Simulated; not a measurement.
# LiPt, revPBE with spin-orbit coupling: a self-consistent calculation at fixed positions

Program: an electronic-structure code (development build), plane waves with its own PAW datasets. The cell matches entry 1523302 of the Crystallography Open Database, at 1.034 times its volume per atom.

## Input

Lengths are in Å, energies in eV and positions fractional. Keys for the starting density, mixing and convergence are left out.

```yaml
crystal:
  lattice:
    - [2.75890872, 0.0, 0.0]
    - [-1.37945436, 2.38928776, 0.0]
    - [0.0, 0.0, 4.27388132]
  atoms:
    - { symbol: Li, position: [0.3333, 0.6667, 0.5] }
    - { symbol: Pt, position: [0.0, 0.0, 0.0] }
kpoints:
  mp_grid: { grid: [7, 7, 4], shift: [0.0, 0.0, 0.5] }
magnetization:
  noncollinear: true
  spin_orbit: true
scf:
  occupations: { method: methfessel_paxton, width: 0.0117 }
hamiltonian:
  pseudopotentials: { kind: paw_fr }
  xc: revpbe
basis:
  ecutwfc: 420
```

## Result

- Free energy: -12773.8018 eV per cell, -6386.9009 eV per atom (its zero depends on the PAW datasets)
- Energy extrapolated to zero smearing: -12773.8017 eV per cell
- Valence electrons: 21
- k-points at the start of the run: 32
- Spin: spinor wavefunctions, with every site's spin moment under 0.01 μB

Electrons near each atom are the smooth valence density's integral over a sphere (radii in Å: Li 1.40, Pt 1.40). The spheres may overlap, only waves up to 11 Å⁻¹ are summed, and the values aren't ionic charges.

| Atom | Electrons |
|---|---|
| Li 1 | 3.04 |
| Pt 2 | 17.01 |

Long-wave Fourier components of the smooth valence density, as its integral over the cell times exp(-iG·r), in electrons:

| h k l | d, Å | Re | Im |
|---|---|---|---|
| 0 0 1 | 4.274 | 11.6 | 0.00 |
| 0 1 0 | 2.389 | 7.54 | 1.44 |
| 1 0 0 | 2.389 | 7.54 | -1.44 |
| 1 -1 0 | 2.389 | 7.54 | 1.44 |
| 0 0 2 | 2.137 | 8.40 | 0.00 |
| 1 0 1 | 2.086 | 7.58 | 1.33 |
| 1 0 -1 | 2.086 | 7.58 | 1.33 |
| 0 1 1 | 2.086 | 7.58 | -1.33 |
| 0 1 -1 | 2.086 | 7.58 | -1.33 |
| 1 -1 1 | 2.086 | 7.58 | -1.32 |
| 1 -1 -1 | 2.086 | 7.58 | -1.32 |
| 1 0 2 | 1.593 | 3.24 | -1.12 |
| 1 0 -2 | 1.593 | 3.24 | -1.12 |
| 0 1 2 | 1.593 | 3.24 | 1.12 |

This state isn't known to be the ground state.
